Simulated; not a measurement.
# K2Au2S2, PBE: a self-consistent calculation at fixed positions

Program: an electronic-structure code (development build), plane waves with its own PAW datasets. The cell is strained, with displaced atoms. It was generated, and needn't be a real material.

## Input

Lengths are in Å, energies in eV and positions fractional. Keys for the starting density, mixing and convergence are left out.

```yaml
crystal:
  lattice:
    - [3.017498, 3.795729, -0.013764]
    - [3.102868, -3.864286, -0.003512]
    - [0.017868, 0.008515, -6.340818]
  atoms:
    - { symbol: K, position: [0.354257, 0.614972, 0.730872] }
    - { symbol: K, position: [0.6437, 0.367774, 0.22676] }
    - { symbol: Au, position: [0.013399, 0.990153, 0.002489] }
    - { symbol: Au, position: [0.013523, 0.015369, 0.510658] }
    - { symbol: S, position: [0.817014, 0.209289, 0.734419] }
    - { symbol: S, position: [0.251864, 0.807757, 0.257303] }
kpoints:
  mp_grid: { grid: [4, 4, 3], shift: [0.0, 0.0, 0.0] }
magnetization:
  spin_polarized: false
scf:
  occupations: { method: fermi_dirac }
  lower_state_search: "off"
hamiltonian:
  pseudopotentials: { kind: paw }
  xc: pbe
basis:
  ecutwfc: 420
```

## Result

- Free energy: -31182.0557 eV per cell, -5197.0093 eV per atom (its zero depends on the PAW datasets)
- Energy extrapolated to zero smearing: -31182.0557 eV per cell
- Valence electrons: 68
- k-points at the start of the run: 26
- Spin: not polarised

Electrons near each atom are the smooth valence density's integral over a sphere (radii in Å: K 1.40, Au 1.40, S 1.32). The spheres may overlap, only waves up to 11 Å⁻¹ are summed, and the values aren't ionic charges.

| Atom | Electrons |
|---|---|
| K 1 | 7.88 |
| K 2 | 7.87 |
| Au 3 | 17.99 |
| Au 4 | 18.23 |
| S 5 | 5.82 |
| S 6 | 5.51 |

Long-wave Fourier components of the smooth valence density, as the integral over the cell of the density times exp(-iG·r), in electrons:

| h k l | d, Å | Re | Im |
|---|---|---|---|
| 0 0 1 | 6.341 | -0.49 | 0.86 |
| 0 1 0 | 4.834 | 24.0 | -1.21 |
| 1 0 0 | 4.729 | 24.2 | -3.07 |
| 0 1 1 | 3.849 | -1.45 | 1.14 |
| 0 1 -1 | 3.839 | 1.23 | 1.40 |
| 1 -1 0 | 3.829 | 19.9 | -0.73 |
| 1 0 1 | 3.802 | 2.37 | 3.41 |
| 1 0 -1 | 3.780 | -2.78 | -1.16 |
| 1 -1 1 | 3.282 | -13.4 | -1.92 |
| 1 -1 -1 | 3.274 | 13.7 | -5.20 |
| 0 0 2 | 3.170 | 8.31 | -5.13 |
| 1 1 0 | 3.060 | 38.6 | -3.19 |
| 1 1 1 | 2.762 | -1.47 | 2.22 |
| 1 1 -1 | 2.749 | 1.54 | 0.99 |

This state isn't known to be the ground state.
